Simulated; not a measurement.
# Hf4Au8, PBE: a self-consistent calculation at fixed positions

Program: an electronic-structure code (development build), plane waves with its own PAW datasets. The cell is a known structure type with other elements put in, at an estimated volume. It was generated, and needn't be a real material.

## Input

Lengths are in Å, energies in eV and positions fractional. Keys for the starting density, mixing and convergence are left out.

```yaml
crystal:
  lattice:
    - [5.352473, 0.0, 0.0]
    - [-2.676237, 4.635381, 0.0]
    - [0.0, 0.0, 8.800774]
  atoms:
    - { symbol: Hf, position: [0.3333, 0.6667, 0.063] }
    - { symbol: Hf, position: [0.6666, 0.3333, 0.563] }
    - { symbol: Hf, position: [0.3333, 0.6667, 0.437] }
    - { symbol: Hf, position: [0.6667, 0.3334, 0.937] }
    - { symbol: Au, position: [0.833, 0.666, 0.25] }
    - { symbol: Au, position: [0.167, 0.833, 0.75] }
    - { symbol: Au, position: [0.334, 0.167, 0.25] }
    - { symbol: Au, position: [0.167, 0.334, 0.75] }
    - { symbol: Au, position: [0.833, 0.167, 0.25] }
    - { symbol: Au, position: [0.666, 0.833, 0.75] }
    - { symbol: Au, position: [0.0, 0.0, 0.0] }
    - { symbol: Au, position: [0.0, 0.0, 0.5] }
kpoints:
  mp_grid: { grid: [4, 4, 2], shift: [0.0, 0.0, 0.0] }
magnetization:
  spin_polarized: false
scf:
  occupations: { method: cold, width: 0.1046 }
  lower_state_search: "off"
hamiltonian:
  pseudopotentials: { kind: paw }
  xc: pbe
basis:
  ecutwfc: 420
```

## Result

- Free energy: -168080.8489 eV per cell, -14006.7374 eV per atom (its zero depends on the PAW datasets)
- Energy extrapolated to zero smearing: -168080.8459 eV per cell
- Valence electrons: 256
- k-points at the start of the run: 14
- Spin: not polarised

Electrons near each atom are the smooth valence density's integral over a sphere (radii in Å: Hf 1.40, Au 1.40). The spheres may overlap, only waves up to 11 Å⁻¹ are summed, and the values aren't ionic charges.

| Atom | Electrons |
|---|---|
| Hf 1 | 23.79 |
| Hf 2 | 23.79 |
| Hf 3 | 23.79 |
| Hf 4 | 23.79 |
| Au 5 | 18.13 |
| Au 6 | 18.13 |
| Au 7 | 18.13 |
| Au 8 | 18.13 |
| Au 9 | 18.13 |
| Au 10 | 18.13 |
| Au 11 | 18.14 |
| Au 12 | 18.14 |

Long-wave Fourier components of the smooth valence density, as its integral over the cell times exp(-iG·r), in electrons:

| h k l | d, Å | Re | Im |
|---|---|---|---|
| 0 1 0 | 4.635 | 2.84 | 0.01 |
| 1 0 0 | 4.635 | 2.84 | -0.01 |
| 1 -1 0 | 4.635 | 2.83 | -0.01 |
| 0 0 2 | 4.400 | -0.79 | 0.00 |
| 0 1 1 | 4.101 | 2.12 | 0.00 |
| 0 1 -1 | 4.101 | -2.14 | 0.01 |
| 1 0 1 | 4.101 | -2.12 | 0.00 |
| 1 0 -1 | 4.101 | 2.14 | 0.01 |
| 1 -1 1 | 4.101 | 2.13 | 0.01 |
| 1 -1 -1 | 4.101 | -2.13 | -0.01 |
| 1 0 2 | 3.191 | -12.7 | 0.00 |
| 1 0 -2 | 3.191 | -12.7 | -0.01 |
| 0 1 2 | 3.191 | -12.7 | 0.00 |
| 0 1 -2 | 3.191 | -12.7 | 0.01 |

This state isn't known to be the ground state.
